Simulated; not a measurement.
# Se6Ti2B2, r2SCAN: a self-consistent calculation at fixed positions

Program: an electronic-structure code (development build), plane waves with its own PAW datasets. The cell is a known structure type with other elements put in, at an estimated volume. It was generated, and needn't be a real material.

## Input

Lengths are in Å, energies in eV and positions fractional. Keys for the starting density, mixing and convergence are left out.

```yaml
crystal:
  lattice:
    - [3.064082, 5.307145, 0.0]
    - [-3.064082, 5.307145, 0.0]
    - [0.0, -3.538092, 6.535847]
  atoms:
    - { symbol: Se, position: [0.95163, 0.25, 0.75] }
    - { symbol: Se, position: [0.54837, 0.95163, 0.75] }
    - { symbol: Se, position: [0.25, 0.54837, 0.75] }
    - { symbol: Se, position: [0.04837, 0.75, 0.25] }
    - { symbol: Se, position: [0.45163, 0.04837, 0.25] }
    - { symbol: Se, position: [0.75, 0.45163, 0.25] }
    - { symbol: Ti, position: [0.0, 0.0, 0.0] }
    - { symbol: Ti, position: [0.5, 0.5, 0.5] }
    - { symbol: B, position: [0.25, 0.25, 0.75] }
    - { symbol: B, position: [0.75, 0.75, 0.25] }
kpoints:
  mp_grid: { grid: [4, 4, 3], shift: [0.0, 0.0, 0.0] }
magnetization:
  spin_polarized: false
scf:
  occupations: { method: fermi_dirac }
  lower_state_search: "off"
hamiltonian:
  pseudopotentials: { kind: paw }
  xc: r2scan
basis:
  ecutwfc: 500
```

## Result

- Free energy: -38195.1369 eV per cell, -3819.5137 eV per atom (its zero depends on the PAW datasets)
- Energy extrapolated to zero smearing: -38194.9568 eV per cell
- Valence electrons: 126
- k-points at the start of the run: 17
- Spin: not polarised

Electrons near each atom are the smooth valence density's integral over a sphere (radii in Å: Se 1.40, Ti 1.40, B 1.15). The spheres may overlap, only waves up to 11 Å⁻¹ are summed, and the values aren't ionic charges.

| Atom | Electrons |
|---|---|
| Se 1 | 15.36 |
| Se 2 | 15.36 |
| Se 3 | 15.36 |
| Se 4 | 15.36 |
| Se 5 | 15.36 |
| Se 6 | 15.36 |
| Ti 7 | 10.55 |
| Ti 8 | 10.55 |
| B 9 | 3.54 |
| B 10 | 3.54 |

Long-wave Fourier components of the smooth valence density, as its integral over the cell times exp(-iG·r), in electrons:

| h k l | d, Å | Re | Im |
|---|---|---|---|
| 0 1 -1 | 4.667 | 3.65 | 0.00 |
| 1 0 -1 | 4.667 | 3.65 | 0.00 |
| 1 1 0 | 4.667 | 3.65 | 0.00 |
| 1 1 -2 | 3.601 | 29.2 | 0.00 |
| 0 1 1 | 3.601 | 29.2 | 0.00 |
| 1 0 1 | 3.601 | 29.2 | 0.00 |
| 0 0 2 | 3.268 | -56.6 | 0.00 |
| 1 2 -1 | 3.064 | -14.0 | 0.00 |
| 1 -1 0 | 3.064 | -14.0 | 0.00 |
| 2 1 -1 | 3.064 | -14.0 | 0.00 |
| 1 2 -2 | 2.774 | 51.3 | 0.00 |
| 1 2 0 | 2.774 | -51.3 | 0.00 |
| 1 -1 1 | 2.774 | -51.3 | 0.00 |
| 1 -1 -1 | 2.774 | 51.3 | 0.00 |

This state isn't known to be the ground state.
